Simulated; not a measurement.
# Cr3N3H2, r2SCAN: a self-consistent calculation at fixed positions

Program: an electronic-structure code (development build), plane waves with its own PAW datasets. The cell is a stack of two films. It was generated, and needn't be a real material.

## Input

Lengths are in Å, energies in eV and positions fractional. Keys for the starting density, mixing and convergence are left out.

```yaml
crystal:
  lattice:
    - [2.481263, 0.019807, 0.012752]
    - [0.411411, 2.275052, -0.023422]
    - [0.062652, -0.139299, 12.199811]
  atoms:
    - { symbol: Cr, position: [0.931232, 0.501797, 0.064615] }
    - { symbol: Cr, position: [0.344676, 0.883995, 0.327573] }
    - { symbol: Cr, position: [0.635752, 0.204053, 0.602257] }
    - { symbol: "N", position: [0.604719, 0.17355, 0.205374] }
    - { symbol: "N", position: [0.936262, 0.540335, 0.469378] }
    - { symbol: "N", position: [0.293931, 0.798098, 0.725229] }
    - { symbol: H, position: [0.278364, 0.577137, 0.848079] }
    - { symbol: H, position: [0.776776, 0.076742, 0.941348] }
kpoints:
  mp_grid: { grid: [7, 8, 2], shift: [0.5, 0.5, 0.0] }
magnetization:
  spin_polarized: false
scf:
  occupations: { method: fermi_dirac }
  lower_state_search: "off"
hamiltonian:
  pseudopotentials: { kind: paw }
  xc: r2scan
basis:
  ecutwfc: 500
```

## Result

- Free energy: -11325.4570 eV per cell, -1415.6821 eV per atom (its zero depends on the PAW datasets)
- Energy extrapolated to zero smearing: -11325.3412 eV per cell
- Valence electrons: 59
- k-points at the start of the run: 56
- Spin: not polarised

Electrons near each atom are the smooth valence density's integral over a sphere (radii in Å: Cr 1.40, N 1.02, H 0.66). The spheres may overlap, only waves up to 11 Å⁻¹ are summed, and the values aren't ionic charges.

| Atom | Electrons |
|---|---|
| Cr 1 | 13.75 |
| Cr 2 | 14.25 |
| Cr 3 | 14.16 |
| N 4 | 4.86 |
| N 5 | 4.71 |
| N 6 | 4.59 |
| H 7 | 0.44 |
| H 8 | 0.59 |

Long-wave Fourier components of the smooth valence density, as its integral over the cell times exp(-iG·r), in electrons:

| h k l | d, Å | Re | Im |
|---|---|---|---|
| 0 0 1 | 12.197 | -7.48 | -8.88 |
| 0 0 2 | 6.098 | 1.54 | -11.4 |
| 0 0 3 | 4.066 | 13.8 | -1.03 |
| 0 0 4 | 3.049 | -5.57 | -15.8 |
| 0 0 5 | 2.439 | -1.61 | -2.40 |
| 1 0 0 | 2.438 | -2.93 | 3.03 |
| 1 0 1 | 2.397 | 6.32 | 0.24 |
| 1 0 -1 | 2.384 | 13.5 | 2.54 |
| 1 0 2 | 2.275 | 22.8 | 8.05 |
| 0 1 0 | 2.271 | -0.14 | -1.41 |
| 1 0 -2 | 2.253 | -2.44 | 11.1 |
| 0 1 -1 | 2.242 | -12.5 | 2.52 |
| 0 1 1 | 2.224 | -3.90 | 0.99 |
| 0 1 -2 | 2.144 | 0.58 | -10.5 |

This state isn't known to be the ground state.
